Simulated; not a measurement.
# Cu6P2, a composed functional: a self-consistent calculation at fixed positions

Program: an electronic-structure code (development build), plane waves with its own PAW datasets. The cell matches entry 1528021 of the Crystallography Open Database, at 0.972 times its volume per atom.

## Input

Lengths are in Å, energies in eV and positions fractional. Keys for the starting density, mixing and convergence are left out.

```yaml
crystal:
  lattice:
    - [4.053322, 0.0, 0.0]
    - [-2.026661, 3.510284, 0.0]
    - [0.0, 0.0, 7.118077]
  atoms:
    - { symbol: Cu, position: [0.0, 0.0, 0.2] }
    - { symbol: Cu, position: [0.0, 0.0, 0.8] }
    - { symbol: P, position: [0.3333, 0.6667, 0.29] }
    - { symbol: P, position: [0.6667, 0.3333, 0.71] }
    - { symbol: Cu, position: [0.3333, 0.6667, 0.58] }
    - { symbol: Cu, position: [0.6667, 0.3333, 0.42] }
    - { symbol: Cu, position: [0.3333, 0.6667, 0.96] }
    - { symbol: Cu, position: [0.6667, 0.3333, 0.04] }
kpoints:
  mp_grid: { grid: [3, 3, 2], shift: [0, 0, 0] }
magnetization:
  spin_polarized: false
scf:
  occupations: { method: gaussian, width: 0.0516 }
hamiltonian:
  pseudopotentials: { kind: paw }
  xc:
    exchange: hjs_pbesol
    correlation: pbesol
    exx: { coeff: 0.179, omega: 0.246 }
basis:
  ecutwfc: 420
```

## Result

The hybrid ran on the mesh above. Its free energy and density were then corrected to a 5×5×3 mesh, by adding the change that a PBEsol run showed between the two meshes.

- Free energy: -41060.1739 eV per cell, -5132.5217 eV per atom (its zero depends on the PAW datasets)
- Valence electrons: 124
- k-points at the start of the run: 8
- Spin: not polarised

Electrons near each atom are the smooth valence density's integral over a sphere (radii in Å: Cu 1.40, P 1.39). The spheres may overlap, only waves up to 11 Å⁻¹ are summed, and the values aren't ionic charges.

| Atom | Electrons |
|---|---|
| Cu 1 | 18.71 |
| Cu 2 | 18.71 |
| P 3 | 5.00 |
| P 4 | 5.00 |
| Cu 5 | 19.00 |
| Cu 6 | 19.00 |
| Cu 7 | 18.77 |
| Cu 8 | 18.77 |

Long-wave Fourier components of the smooth valence density, as its integral over the cell times exp(-iG·r), in electrons:

| h k l | d, Å | Re | Im |
|---|---|---|---|
| 0 0 1 | 7.118 | 12.4 | 0.00 |
| 0 0 2 | 3.559 | 14.8 | 0.00 |
| 0 1 0 | 3.510 | -2.31 | 0.00 |
| 1 0 0 | 3.510 | -2.31 | 0.00 |
| 1 -1 0 | 3.510 | -2.34 | 0.00 |
| 0 1 1 | 3.148 | -7.22 | 0.00 |
| 0 1 -1 | 3.148 | 23.9 | 0.00 |
| 1 0 1 | 3.148 | 23.9 | 0.00 |
| 1 0 -1 | 3.148 | -7.22 | 0.00 |
| 1 -1 1 | 3.148 | -7.21 | 0.00 |
| 1 -1 -1 | 3.148 | 23.8 | 0.00 |
| 0 1 2 | 2.499 | -31.9 | 0.00 |
| 0 1 -2 | 2.499 | -46.8 | 0.00 |
| 1 0 2 | 2.499 | -46.8 | 0.00 |

This state isn't known to be the ground state.
